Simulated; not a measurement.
# N6La3V2, PBE: a self-consistent calculation at fixed positions

Program: an electronic-structure code (development build), plane waves with its own PAW datasets. The cell is a slab in vacuum. It was generated, and needn't be a real material.

## Input

Lengths are in Å, energies in eV and positions fractional. Keys for the starting density, mixing and convergence are left out.

```yaml
crystal:
  lattice:
    - [10.385906, 0.0, 0.0]
    - [0.862773, 4.070294, 0.0]
    - [0.0, 0.0, 14.851385]
  atoms:
    - { symbol: "N", position: [0.220698, 0.879112, 0.139931] }
    - { symbol: "N", position: [0.16959, 0.424329, 0.012851] }
    - { symbol: "N", position: [0.883938, 0.035454, 0.180653] }
    - { symbol: "N", position: [0.84762, 0.576055, 0.053597] }
    - { symbol: La, position: [0.008349, 0.977389, 0.039417] }
    - { symbol: V, position: [0.246257, 0.355273, 0.13806] }
    - { symbol: V, position: [0.848726, 0.55825, 0.19219] }
    - { symbol: "N", position: [0.430967, 0.27359, 0.112656] }
    - { symbol: "N", position: [0.678342, 0.63719, 0.206246] }
    - { symbol: La, position: [0.444312, 0.747601, 0.244507] }
    - { symbol: La, position: [0.666886, 0.166456, 0.078323] }
kpoints:
  mp_grid: { grid: [2, 5, 1], shift: [0.5, 0.5, 0.0] }
magnetization:
  spin_polarized: false
scf:
  occupations: { method: fermi_dirac }
  lower_state_search: "off"
hamiltonian:
  pseudopotentials: { kind: paw }
  xc: pbe
basis:
  ecutwfc: 420
```

## Result

- Free energy: -26882.7158 eV per cell, -2443.8833 eV per atom (its zero depends on the PAW datasets)
- Energy extrapolated to zero smearing: -26882.6042 eV per cell
- Valence electrons: 89
- k-points at the start of the run: 5
- Spin: not polarised

Electrons near each atom are the smooth valence density's integral over a sphere (radii in Å: N 1.02, La 1.40, V 1.40). The spheres may overlap, only waves up to 11 Å⁻¹ are summed, and the values aren't ionic charges.

| Atom | Electrons |
|---|---|
| N 1 | 4.63 |
| N 2 | 4.53 |
| N 3 | 4.69 |
| N 4 | 4.66 |
| La 5 | 8.22 |
| V 6 | 12.48 |
| V 7 | 12.75 |
| N 8 | 4.67 |
| N 9 | 4.85 |
| La 10 | 8.17 |
| La 11 | 8.19 |

Long-wave Fourier components of the smooth valence density, as its integral over the cell times exp(-iG·r), in electrons:

| h k l | d, Å | Re | Im |
|---|---|---|---|
| 0 0 1 | 14.851 | 52.5 | -57.9 |
| 1 0 0 | 10.160 | 6.48 | 2.66 |
| 1 0 1 | 8.386 | 14.2 | 1.14 |
| 1 0 -1 | 8.386 | 6.72 | -2.17 |
| 0 0 2 | 7.426 | -5.67 | -51.6 |
| 1 0 2 | 5.995 | 11.2 | -9.69 |
| 1 0 -2 | 5.995 | 10.3 | -0.19 |
| 2 0 0 | 5.080 | -12.9 | 10.7 |
| 0 0 3 | 4.950 | -20.6 | -12.2 |
| 2 0 1 | 4.807 | 4.01 | 10.4 |
| 2 0 -1 | 4.807 | -22.1 | -9.79 |
| 1 0 3 | 4.450 | -3.05 | -5.90 |
| 1 0 -3 | 4.450 | 9.09 | 4.07 |
| 2 0 2 | 4.193 | 9.29 | 0.79 |

This state isn't known to be the ground state.
